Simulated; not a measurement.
# O6MgP2Cd, a composed functional: a self-consistent calculation at fixed positions

Program: an electronic-structure code (development build), plane waves with its own PAW datasets. The cell is a crystal's, with a point defect. It was generated, and needn't be a real material.

## Input

Lengths are in Å, energies in eV and positions fractional. Keys for the starting density, mixing and convergence are left out.

```yaml
crystal:
  lattice:
    - [2.374174, 4.501603, -0.009556]
    - [-2.550693, 4.603517, -0.019101]
    - [0.069257, -3.053097, 5.241489]
  atoms:
    - { symbol: O, position: [0.031143, 0.005141, 0.015283] }
    - { symbol: Mg, position: [0.493315, 0.497121, 0.510759] }
    - { symbol: P, position: [0.224944, 0.234187, 0.716568] }
    - { symbol: P, position: [0.736416, 0.746595, 0.257384] }
    - { symbol: Cd, position: [0.737623, 0.771716, 0.819604] }
    - { symbol: O, position: [0.309907, 0.73877, 0.818353] }
    - { symbol: O, position: [0.725583, 0.317822, 0.834381] }
    - { symbol: O, position: [0.244995, 0.229876, 0.159214] }
    - { symbol: O, position: [0.685493, 0.255019, 0.171157] }
    - { symbol: O, position: [0.247589, 0.674618, 0.170584] }
kpoints:
  mp_grid: { grid: [5, 4, 4], shift: [0.5, 0.5, 0.5] }
magnetization:
  spin_polarized: false
scf:
  occupations: { method: cold, width: 0.1415 }
  lower_state_search: "off"
hamiltonian:
  pseudopotentials: { kind: paw }
  xc: { exchange: { slater: 0.32, b88: 0.68 }, correlation: pbe }
basis:
  ecutwfc: 420
```

## Result

- Free energy: -14954.6969 eV per cell, -1495.4697 eV per atom (its zero depends on the PAW datasets)
- Energy extrapolated to zero smearing: -14954.6941 eV per cell
- Valence electrons: 76
- k-points at the start of the run: 40
- Spin: not polarised

Electrons near each atom are the smooth valence density's integral over a sphere (radii in Å: O 0.95, Mg 1.40, P 1.39, Cd 1.40). The spheres may overlap, only waves up to 11 Å⁻¹ are summed, and the values aren't ionic charges.

| Atom | Electrons |
|---|---|
| O 1 | 5.36 |
| Mg 2 | 9.68 |
| P 3 | 3.96 |
| P 4 | 3.73 |
| Cd 5 | 19.15 |
| O 6 | 5.46 |
| O 7 | 5.40 |
| O 8 | 5.36 |
| O 9 | 5.37 |
| O 10 | 5.37 |

Long-wave Fourier components of the smooth valence density, as its integral over the cell times exp(-iG·r), in electrons:

| h k l | d, Å | Re | Im |
|---|---|---|---|
| 0 0 1 | 5.232 | 16.2 | 11.2 |
| 1 1 -1 | 4.377 | -8.24 | 8.95 |
| 0 1 0 | 4.233 | -5.06 | 10.4 |
| 1 0 0 | 4.110 | -8.62 | 9.34 |
| 1 1 0 | 3.925 | 5.74 | -0.15 |
| 0 1 -1 | 3.851 | 25.5 | 3.02 |
| 1 0 -1 | 3.743 | 23.4 | 6.20 |
| 1 1 -2 | 2.981 | 11.5 | 6.66 |
| 0 1 1 | 2.920 | -3.46 | 3.49 |
| 1 0 1 | 2.886 | -4.24 | 1.08 |
| 1 2 -1 | 2.630 | -2.67 | -2.05 |
| 0 0 2 | 2.616 | -10.1 | 3.55 |
| 1 1 1 | 2.576 | 0.76 | -7.69 |
| 0 1 -2 | 2.564 | 10.9 | -7.77 |

This state isn't known to be the ground state.
